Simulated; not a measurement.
# Sb4Ce4Te4, PBE: a self-consistent calculation at fixed positions

Program: an electronic-structure code (development build), plane waves with its own PAW datasets. The cell is strained, with displaced atoms. It was generated, and needn't be a real material.

## Input

Lengths are in Å, energies in eV and positions fractional. Keys for the starting density, mixing and convergence are left out.

```yaml
crystal:
  lattice:
    - [18.966558, 0.399859, -0.033578]
    - [0.091394, 4.398149, 0.12137]
    - [-0.007699, 0.121761, 4.436478]
  atoms:
    - { symbol: Sb, position: [0.501744, 0.741366, 0.227791] }
    - { symbol: Sb, position: [0.998689, 0.255143, 0.73195] }
    - { symbol: Sb, position: [0.001268, 0.748554, 0.275161] }
    - { symbol: Sb, position: [0.499076, 0.264193, 0.768248] }
    - { symbol: Ce, position: [0.359823, 0.239819, 0.259837] }
    - { symbol: Ce, position: [0.139865, 0.757628, 0.772692] }
    - { symbol: Ce, position: [0.865063, 0.257169, 0.228538] }
    - { symbol: Ce, position: [0.639246, 0.742803, 0.720619] }
    - { symbol: Te, position: [0.184551, 0.251718, 0.270938] }
    - { symbol: Te, position: [0.318558, 0.76126, 0.766932] }
    - { symbol: Te, position: [0.687907, 0.249019, 0.227601] }
    - { symbol: Te, position: [0.812513, 0.757923, 0.736335] }
kpoints:
  mp_grid: { grid: [1, 4, 4], shift: [0.5, 0.0, 0.0] }
magnetization:
  spin_polarized: false
scf:
  occupations: { method: fermi_dirac }
  lower_state_search: "off"
hamiltonian:
  pseudopotentials: { kind: paw }
  xc: pbe
basis:
  ecutwfc: 420
```

## Result

- Free energy: -80173.7875 eV per cell, -6681.1490 eV per atom (its zero depends on the PAW datasets)
- Energy extrapolated to zero smearing: -80173.2796 eV per cell
- Valence electrons: 172
- k-points at the start of the run: 10
- Spin: not polarised

Electrons near each atom are the smooth valence density's integral over a sphere (radii in Å: Sb 1.40, Ce 1.40, Te 1.40). The spheres may overlap, only waves up to 11 Å⁻¹ are summed, and the values aren't ionic charges.

| Atom | Electrons |
|---|---|
| Sb 1 | 13.08 |
| Sb 2 | 13.10 |
| Sb 3 | 13.10 |
| Sb 4 | 13.08 |
| Ce 5 | 9.27 |
| Ce 6 | 9.26 |
| Ce 7 | 9.26 |
| Ce 8 | 9.26 |
| Te 9 | 14.20 |
| Te 10 | 14.20 |
| Te 11 | 14.18 |
| Te 12 | 14.18 |

Long-wave Fourier components of the smooth valence density, as the integral over the cell of the density times exp(-iG·r), in electrons:

| h k l | d, Å | Re | Im |
|---|---|---|---|
| 1 0 0 | 18.954 | 0.01 | 0.18 |
| 2 0 0 | 9.477 | 7.67 | 0.39 |
| 3 0 0 | 6.318 | 0.64 | -1.24 |
| 4 0 0 | 4.739 | 14.9 | 0.63 |
| 0 0 1 | 4.431 | 0.41 | 0.09 |
| 0 1 0 | 4.390 | -0.51 | -0.01 |
| 1 0 -1 | 4.320 | -5.44 | 0.93 |
| 1 1 0 | 4.317 | 0.63 | -2.05 |
| 1 0 1 | 4.310 | -5.95 | -0.57 |
| 1 -1 0 | 4.238 | 1.09 | -0.28 |
| 2 1 0 | 4.049 | -9.57 | 1.30 |
| 2 0 -1 | 4.022 | 7.72 | 0.87 |
| 2 0 1 | 4.006 | -8.56 | 1.05 |
| 2 -1 0 | 3.921 | 3.99 | 1.07 |

This state isn't known to be the ground state. Spin polarisation was switched off, and a magnetic state may lie much lower.
